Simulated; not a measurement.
# BaGd2CoO5, a composed functional: a self-consistent calculation at fixed positions

Program: an electronic-structure code (development build), plane waves with its own PAW datasets. The cell matches entry 2002134 of the Crystallography Open Database, at 1.033 times its volume per atom.

## Input

Lengths are in Å, energies in eV and positions fractional. Keys for the starting density, mixing and convergence are left out.

```yaml
crystal:
  lattice:
    - [0.0, 5.924528, 0.0]
    - [3.811514, 0.0, 0.0]
    - [1.905757, 2.962264, -5.873978]
  atoms:
    - { symbol: Ba, position: [0.0, 0.0, 0.0] }
    - { symbol: Gd, position: [0.7033, 0.2033, 0.5934] }
    - { symbol: Gd, position: [0.2967, 0.7967, 0.4066] }
    - { symbol: Co, position: [0.5, 0.5, 0.0] }
    - { symbol: O, position: [0.5, 0.0, 0.0] }
    - { symbol: O, position: [0.109, 0.351, 0.298] }
    - { symbol: O, position: [0.593, 0.351, 0.298] }
    - { symbol: O, position: [0.891, 0.649, 0.702] }
    - { symbol: O, position: [0.407, 0.649, 0.702] }
kpoints:
  mp_grid: { grid: [4, 5, 3], shift: [0.5, 0.5, 0.5] }
magnetization:
  spin_polarized: false
scf:
  occupations: { method: fermi_dirac, width: 0.0401 }
  lower_state_search: "off"
hamiltonian:
  pseudopotentials: { kind: paw }
  xc: { exchange: { slater: 0.74, rpw86: 0.26 }, correlation: pbe }
basis:
  ecutwfc: 420
```

## Result

- Free energy: -31906.1496 eV per cell, -3545.1277 eV per atom (its zero depends on the PAW datasets)
- Energy extrapolated to zero smearing: -31905.9437 eV per cell
- Valence electrons: 93
- k-points at the start of the run: 30
- Spin: not polarised

Electrons near each atom are the smooth valence density's integral over a sphere (radii in Å: Ba 1.40, Gd 1.40, Co 1.39, O 0.95). The spheres may overlap, only waves up to 11 Å⁻¹ are summed, and the values aren't ionic charges.

| Atom | Electrons |
|---|---|
| Ba 1 | 7.32 |
| Gd 2 | 15.93 |
| Gd 3 | 15.93 |
| Co 4 | 16.88 |
| O 5 | 5.65 |
| O 6 | 5.54 |
| O 7 | 5.54 |
| O 8 | 5.54 |
| O 9 | 5.54 |

Long-wave Fourier components of the smooth valence density, as its integral over the cell times exp(-iG·r), in electrons:

| h k l | d, Å | Re | Im |
|---|---|---|---|
| 0 0 1 | 5.874 | -3.67 | 0.00 |
| 1 0 0 | 5.290 | -23.1 | 0.00 |
| 1 0 1 | 5.290 | -23.1 | 0.00 |
| 0 1 0 | 3.626 | -8.86 | 0.00 |
| 0 1 1 | 3.626 | -8.86 | 0.00 |
| 1 0 2 | 3.267 | 4.53 | 0.00 |
| 1 0 -1 | 3.267 | 4.53 | 0.00 |
| 1 1 1 | 3.205 | -9.26 | 0.00 |
| 1 -1 0 | 3.205 | -9.26 | 0.00 |
| 2 0 1 | 2.962 | 23.2 | 0.00 |
| 0 0 2 | 2.937 | 13.5 | 0.00 |
| 1 1 0 | 2.814 | 27.2 | 0.00 |
| 1 1 2 | 2.814 | 27.2 | 0.00 |
| 1 -1 1 | 2.814 | 27.2 | 0.00 |

This state isn't known to be the ground state.
